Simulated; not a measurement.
# Ni4As4S4, r2SCAN: a self-consistent calculation at fixed positions

Program: an electronic-structure code (development build), plane waves with its own PAW datasets. The cell is a known structure type with other elements put in, at an estimated volume. It was generated, and needn't be a real material.

## Input

Lengths are in Å, energies in eV and positions fractional. Keys for the starting density, mixing and convergence are left out.

```yaml
crystal:
  lattice:
    - [5.617485, 0.0, 0.0]
    - [0.0, 5.617485, 0.0]
    - [0.0, 0.0, 5.617485]
  atoms:
    - { symbol: Ni, position: [0.0, 0.0, 0.0], spin: 2.0 }
    - { symbol: Ni, position: [0.5, 0.0, 0.5], spin: 2.0 }
    - { symbol: Ni, position: [0.5, 0.5, 0.0], spin: 2.0 }
    - { symbol: Ni, position: [0.0, 0.5, 0.5], spin: 2.0 }
    - { symbol: As, position: [0.6118, 0.6118, 0.6118] }
    - { symbol: As, position: [0.8882, 0.3882, 0.1118] }
    - { symbol: As, position: [0.1118, 0.8882, 0.3882] }
    - { symbol: As, position: [0.3882, 0.1118, 0.8882] }
    - { symbol: S, position: [0.3882, 0.3882, 0.3882] }
    - { symbol: S, position: [0.1118, 0.6118, 0.8882] }
    - { symbol: S, position: [0.8882, 0.1118, 0.6118] }
    - { symbol: S, position: [0.6118, 0.8882, 0.1118] }
kpoints:
  mp_grid: { grid: [3, 3, 3], shift: [0.5, 0.5, 0.5] }
magnetization:
  spin_polarized: true
scf:
  occupations: { method: gaussian, width: 0.1812 }
hamiltonian:
  pseudopotentials: { kind: paw }
  xc: r2scan
basis:
  ecutwfc: 500
```

## Result

- Free energy: -46467.0789 eV per cell, -3872.2566 eV per atom (its zero depends on the PAW datasets)
- Energy extrapolated to zero smearing: -46467.0396 eV per cell
- Valence electrons: 156
- k-points at the start of the run: 4
- Spin: collinear
- Total spin moment of the cell: about 1.7 μB

Electrons near each atom are the smooth valence density's integral over a sphere (radii in Å: Ni 1.38, As 1.40, S 1.32). The spheres may overlap, only waves up to 11 Å⁻¹ are summed, and the values aren't ionic charges. The spin moments are the program's own, from other spheres that don't overlap.

| Atom | Electrons | Spin moment, μB |
|---|---|---|
| Ni 1 | 18.01 | 0.38 |
| Ni 2 | 18.01 | 0.38 |
| Ni 3 | 18.01 | 0.38 |
| Ni 4 | 18.01 | 0.38 |
| As 5 | 14.36 | -0.01 |
| As 6 | 14.36 | -0.01 |
| As 7 | 14.36 | -0.01 |
| As 8 | 14.36 | -0.01 |
| S 9 | 5.58 | 0.05 |
| S 10 | 5.58 | 0.05 |
| S 11 | 5.58 | 0.05 |
| S 12 | 5.58 | 0.05 |

Long-wave Fourier components of the smooth valence density, as its integral over the cell times exp(-iG·r), in electrons:

| h k l | d, Å | Re | Im |
|---|---|---|---|
| 0 1 1 | 3.972 | 0.00 | -15.8 |
| 0 1 -1 | 3.972 | 0.00 | -15.8 |
| 1 0 1 | 3.972 | 0.00 | -15.8 |
| 1 0 -1 | 3.972 | 0.00 | 15.8 |
| 1 1 0 | 3.972 | 0.00 | -15.8 |
| 1 -1 0 | 3.972 | 0.00 | -15.8 |
| 1 1 1 | 3.243 | 32.6 | -8.21 |
| 1 1 -1 | 3.243 | 32.6 | 8.21 |
| 1 -1 1 | 3.243 | 32.6 | 8.21 |
| 1 -1 -1 | 3.243 | 32.6 | -8.21 |
| 0 0 2 | 2.809 | 60.6 | 0.00 |
| 0 2 0 | 2.809 | 60.6 | 0.00 |
| 2 0 0 | 2.809 | 60.6 | 0.00 |
| 0 1 2 | 2.512 | 0.00 | 20.9 |

This state isn't known to be the ground state.
